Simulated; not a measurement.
# LaGe2Rh2, ωPBEh: a self-consistent calculation at fixed positions

Program: an electronic-structure code (development build), plane waves with its own PAW datasets. The cell is a known structure type with other elements put in, then strained and with its atoms displaced. It was generated, and needn't be a real material.

## Input

Lengths are in Å, energies in eV and positions fractional. Keys for the starting density, mixing and convergence are left out.

```yaml
crystal:
  lattice:
    - [0.037253, 4.180543, 0.009234]
    - [4.165699, 0.037253, 0.041259]
    - [2.053002, 2.098049, -4.854843]
  atoms:
    - { symbol: La, position: [0.023723, 0.985476, 0.012325] }
    - { symbol: Ge, position: [0.362818, 0.348389, 0.268659] }
    - { symbol: Ge, position: [0.570261, 0.628123, 0.769577] }
    - { symbol: Rh, position: [0.73554, 0.216275, 0.525206] }
    - { symbol: Rh, position: [0.300549, 0.719387, 0.492013] }
kpoints:
  mp_grid: { grid: [3, 3, 2], shift: [0, 0, 0] }
magnetization:
  spin_polarized: false
scf:
  occupations: { method: fermi_dirac }
hamiltonian:
  pseudopotentials: { kind: paw }
  xc: wpbeh
basis:
  ecutwfc: 420
```

## Result

The hybrid ran on the mesh above. Its free energy and density were then corrected to a 5×5×4 mesh, by adding the change that a PBE run showed between the two meshes.

- Free energy: -27650.3353 eV per cell, -5530.0671 eV per atom (its zero depends on the PAW datasets)
- Valence electrons: 73
- k-points at the start of the run: 10
- Spin: not polarised

Electrons near each atom are the smooth valence density's integral over a sphere (radii in Å: La 1.40, Ge 1.40, Rh 1.40). The spheres may overlap, only waves up to 11 Å⁻¹ are summed, and the values aren't ionic charges.

| Atom | Electrons |
|---|---|
| La 1 | 8.28 |
| Ge 2 | 13.63 |
| Ge 3 | 13.71 |
| Rh 4 | 16.67 |
| Rh 5 | 16.74 |

Long-wave Fourier components of the smooth valence density, as its integral over the cell times exp(-iG·r), in electrons:

| h k l | d, Å | Re | Im |
|---|---|---|---|
| 0 0 1 | 4.879 | -20.9 | 0.96 |
| 0 1 0 | 3.858 | -7.98 | -0.45 |
| 1 0 0 | 3.848 | -16.6 | -3.91 |
| 1 0 1 | 3.837 | -5.21 | -2.92 |
| 0 1 1 | 3.803 | -8.78 | 1.21 |
| 1 1 1 | 2.977 | 1.58 | 1.90 |
| 1 -1 0 | 2.924 | 2.40 | 8.11 |
| 0 1 -1 | 2.588 | 14.2 | 2.55 |
| 1 0 -1 | 2.572 | 18.5 | 2.89 |
| 1 0 2 | 2.562 | 16.7 | -1.31 |
| 1 1 0 | 2.561 | 21.5 | 1.65 |
| 0 1 2 | 2.539 | 10.1 | -2.34 |
| 1 1 2 | 2.522 | 20.2 | -0.95 |
| 1 -1 1 | 2.521 | 15.6 | -7.49 |

This state isn't known to be the ground state.
